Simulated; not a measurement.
# B2Ru3ErSnSe2, PBE: a self-consistent calculation at fixed positions

Program: an electronic-structure code (development build), plane waves with its own PAW datasets. The cell is a stack of two films. It was generated, and needn't be a real material.

## Input

Lengths are in Å, energies in eV and positions fractional. Keys for the starting density, mixing and convergence are left out.

```yaml
crystal:
  lattice:
    - [3.517338, -0.005935, 0.005207]
    - [0.01009, -5.952204, -0.025622]
    - [0.013342, 0.038618, 8.965156]
  atoms:
    - { symbol: B, position: [0.431319, 0.425886, 0.102995] }
    - { symbol: B, position: [0.446439, 0.903274, 0.245547] }
    - { symbol: Ru, position: [0.970585, 0.667957, 0.140148] }
    - { symbol: Ru, position: [0.873398, 0.137799, 0.159646] }
    - { symbol: Ru, position: [0.96604, 0.922131, 0.355921] }
    - { symbol: Er, position: [0.446089, 0.368746, 0.373619] }
    - { symbol: Sn, position: [0.358467, 0.567574, 0.684488] }
    - { symbol: Se, position: [0.907368, 0.777133, 0.604894] }
    - { symbol: Se, position: [0.84579, 0.286351, 0.854768] }
kpoints:
  mp_grid: { grid: [5, 3, 2], shift: [0.0, 0.5, 0.0] }
magnetization:
  spin_polarized: false
scf:
  occupations: { method: fermi_dirac }
  lower_state_search: "off"
hamiltonian:
  pseudopotentials: { kind: paw }
  xc: pbe
basis:
  ecutwfc: 420
```

## Result

- Free energy: -46990.4185 eV per cell, -5221.1576 eV per atom (its zero depends on the PAW datasets)
- Energy extrapolated to zero smearing: -46990.0568 eV per cell
- Valence electrons: 122
- k-points at the start of the run: 16
- Spin: not polarised

Electrons near each atom are the smooth valence density's integral over a sphere (radii in Å: B 1.15, Ru 1.40, Er 1.40, Sn 1.40, Se 1.40). The spheres may overlap, only waves up to 11 Å⁻¹ are summed, and the values aren't ionic charges.

| Atom | Electrons |
|---|---|
| B 1 | 2.52 |
| B 2 | 3.09 |
| Ru 3 | 15.10 |
| Ru 4 | 15.36 |
| Ru 5 | 15.88 |
| Er 6 | 20.10 |
| Sn 7 | 12.69 |
| Se 8 | 15.60 |
| Se 9 | 14.80 |

Long-wave Fourier components of the smooth valence density, as its integral over the cell times exp(-iG·r), in electrons:

| h k l | d, Å | Re | Im |
|---|---|---|---|
| 0 0 1 | 8.965 | -11.7 | -22.1 |
| 0 1 0 | 5.952 | -10.4 | -0.88 |
| 0 1 -1 | 4.979 | 6.40 | -0.51 |
| 0 1 1 | 4.939 | -4.67 | -27.0 |
| 0 0 2 | 4.482 | -20.0 | -3.61 |
| 0 1 -2 | 3.595 | -32.5 | 2.47 |
| 0 1 2 | 3.566 | 34.5 | 3.52 |
| 1 0 0 | 3.517 | 21.8 | 14.7 |
| 1 0 1 | 3.278 | 11.5 | 7.01 |
| 1 0 -1 | 3.271 | 11.9 | 13.8 |
| 1 1 0 | 3.033 | 27.0 | 32.2 |
| 1 -1 0 | 3.024 | 17.6 | -4.82 |
| 0 0 3 | 2.988 | 2.87 | -7.68 |
| 0 2 0 | 2.976 | -15.4 | 9.33 |

This state isn't known to be the ground state.
